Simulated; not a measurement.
# Se2Cu2Cl2O6, r2SCAN +U: a self-consistent calculation at fixed positions

Program: an electronic-structure code (development build), plane waves with its own PAW datasets. The cell is a crystal's, with a point defect. It was generated, and needn't be a real material.

## Input

Lengths are in Å, energies in eV and positions fractional. Keys for the starting density, mixing and convergence are left out.

```yaml
crystal:
  lattice:
    - [4.396718, 3.100868, 0.030319]
    - [4.350481, -3.034424, -0.000592]
    - [2.544294, -0.015865, -7.066674]
  atoms:
    - { symbol: Se, position: [0.866115, 0.8166, 0.732239] }
    - { symbol: Se, position: [0.16453, 0.143052, 0.258316] }
    - { symbol: Cu, position: [0.018062, 0.000307, 0.006495] }
    - { symbol: Cu, position: [0.556221, 0.553889, 0.212987] }
    - { symbol: Cl, position: [0.299493, 0.296997, 0.60131] }
    - { symbol: Cl, position: [0.730218, 0.648455, 0.402255] }
    - { symbol: O, position: [0.695309, 0.102154, 0.869887] }
    - { symbol: O, position: [0.88046, 0.289956, 0.129259] }
    - { symbol: O, position: [0.260397, 0.887385, 0.136468] }
    - { symbol: O, position: [0.098901, 0.72513, 0.845578] }
    - { symbol: O, position: [0.378712, 0.347643, 0.148715] }
    - { symbol: O, position: [0.671957, 0.685562, 0.874297] }
kpoints:
  mp_grid: { grid: [4, 4, 3], shift: [0.5, 0.0, 0.0] }
magnetization:
  spin_polarized: false
scf:
  occupations: { method: fermi_dirac }
  lower_state_search: "off"
hamiltonian:
  pseudopotentials: { kind: paw }
  xc: r2scan
  hubbard:
    projectors: all-electron-ortho-atomic
    sites: [{ species: Cu, l: d, u_eff: 5.46 }]
total_charge: -2
basis:
  ecutwfc: 500
```

## Result

- Free energy: -29772.1487 eV per cell, -2481.0124 eV per atom (its zero depends on the PAW datasets)
- Energy extrapolated to zero smearing: -29772.1108 eV per cell
- Valence electrons: 122
- k-points at the start of the run: 24
- Spin: not polarised

Electrons near each atom are the smooth valence density's integral over a sphere (radii in Å: Se 1.40, Cu 1.40, Cl 1.28, O 0.95). The spheres may overlap, only waves up to 11 Å⁻¹ are summed, and the values aren't ionic charges.

| Atom | Electrons |
|---|---|
| Se 1 | 17.99 |
| Se 2 | 16.37 |
| Cu 3 | 19.72 |
| Cu 4 | 19.25 |
| Cl 5 | 6.25 |
| Cl 6 | 6.35 |
| O 7 | 5.58 |
| O 8 | 5.74 |
| O 9 | 5.96 |
| O 10 | 5.97 |
| O 11 | 5.74 |
| O 12 | 6.10 |

Eigenvalues of the Hubbard occupation matrices (for one spin):

- Cu 3 3d: 0.76 0.98 0.99 1.00 1.00
- Cu 4 3d: 0.87 0.99 0.99 0.99 0.99

Long-wave Fourier components of the smooth valence density, as its integral over the cell times exp(-iG·r), in electrons:

| h k l | d, Å | Re | Im |
|---|---|---|---|
| 0 0 1 | 7.075 | 31.8 | -18.0 |
| 1 0 0 | 4.963 | 13.8 | 3.96 |
| 0 1 0 | 4.880 | 10.6 | 7.36 |
| 1 0 1 | 4.493 | -4.96 | 17.5 |
| 0 1 1 | 4.472 | -4.58 | 15.4 |
| 1 1 1 | 4.231 | -14.4 | -20.7 |
| 1 1 0 | 4.120 | 16.9 | -11.0 |
| 1 0 -1 | 3.736 | 29.0 | -15.3 |
| 0 1 -1 | 3.677 | 35.0 | -11.7 |
| 0 0 2 | 3.538 | -23.2 | -9.51 |
| 1 1 2 | 3.283 | 5.32 | -4.55 |
| 0 1 2 | 3.195 | 3.67 | -1.36 |
| 1 0 2 | 3.188 | 1.25 | 1.88 |
| 1 1 -1 | 3.132 | 63.6 | 11.2 |

This state isn't known to be the ground state.
